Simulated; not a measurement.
# La4I2Br2, PBE: a self-consistent calculation at fixed positions

Program: an electronic-structure code (development build), plane waves with its own PAW datasets. The cell is a known structure type with other elements put in, then strained and with its atoms displaced. It was generated, and needn't be a real material.

## Input

Lengths are in Å, energies in eV and positions fractional. Keys for the starting density, mixing and convergence are left out.

```yaml
crystal:
  lattice:
    - [7.470492, -0.026213, -0.063842]
    - [-0.016076, 4.633114, -0.0604]
    - [-0.06597, -0.101836, 7.880592]
  atoms:
    - { symbol: La, position: [0.572753, 0.930384, 0.778821] }
    - { symbol: La, position: [0.009817, 0.502986, 0.735882] }
    - { symbol: La, position: [0.523256, 0.072198, 0.250468] }
    - { symbol: La, position: [0.012864, 0.433711, 0.227197] }
    - { symbol: I, position: [0.139836, 0.909492, 0.51014] }
    - { symbol: I, position: [0.384449, 0.492068, 0.976949] }
    - { symbol: Br, position: [0.67696, 0.508405, 0.505658] }
    - { symbol: Br, position: [0.872181, 0.973842, 0.986882] }
kpoints:
  mp_grid: { grid: [3, 4, 3], shift: [0.5, 0.0, 0.0] }
magnetization:
  spin_polarized: false
scf:
  occupations: { method: fermi_dirac }
  lower_state_search: "off"
hamiltonian:
  pseudopotentials: { kind: paw }
  xc: pbe
basis:
  ecutwfc: 420
```

## Result

- Free energy: -45599.1231 eV per cell, -5699.8904 eV per atom (its zero depends on the PAW datasets)
- Energy extrapolated to zero smearing: -45598.9543 eV per cell
- Valence electrons: 92
- k-points at the start of the run: 19
- Spin: not polarised

Electrons near each atom are the smooth valence density's integral over a sphere (radii in Å: La 1.40, I 1.40, Br 1.40). The spheres may overlap, only waves up to 11 Å⁻¹ are summed, and the values aren't ionic charges.

| Atom | Electrons |
|---|---|
| La 1 | 8.35 |
| La 2 | 8.36 |
| La 3 | 8.25 |
| La 4 | 8.25 |
| I 5 | 15.20 |
| I 6 | 15.19 |
| Br 7 | 6.14 |
| Br 8 | 6.20 |

Long-wave Fourier components of the smooth valence density, as its integral over the cell times exp(-iG·r), in electrons:

| h k l | d, Å | Re | Im |
|---|---|---|---|
| 0 0 1 | 7.878 | 2.02 | 3.89 |
| 1 0 0 | 7.470 | 0.84 | -8.26 |
| 1 0 -1 | 5.467 | -13.5 | 1.04 |
| 1 0 1 | 5.375 | -15.2 | 1.38 |
| 0 1 0 | 4.632 | -2.96 | 4.85 |
| 0 1 -1 | 4.039 | -5.34 | -5.20 |
| 1 -1 0 | 3.949 | -3.77 | 0.16 |
| 0 1 1 | 3.948 | -21.4 | -8.19 |
| 0 0 2 | 3.939 | 9.55 | 1.77 |
| 1 1 0 | 3.924 | 2.44 | 6.42 |
| 2 0 0 | 3.735 | 16.1 | -6.63 |
| 1 1 -1 | 3.556 | -3.05 | 16.6 |
| 1 -1 1 | 3.549 | 4.10 | 27.7 |
| 1 -1 -1 | 3.512 | 11.4 | 21.9 |

This state isn't known to be the ground state.
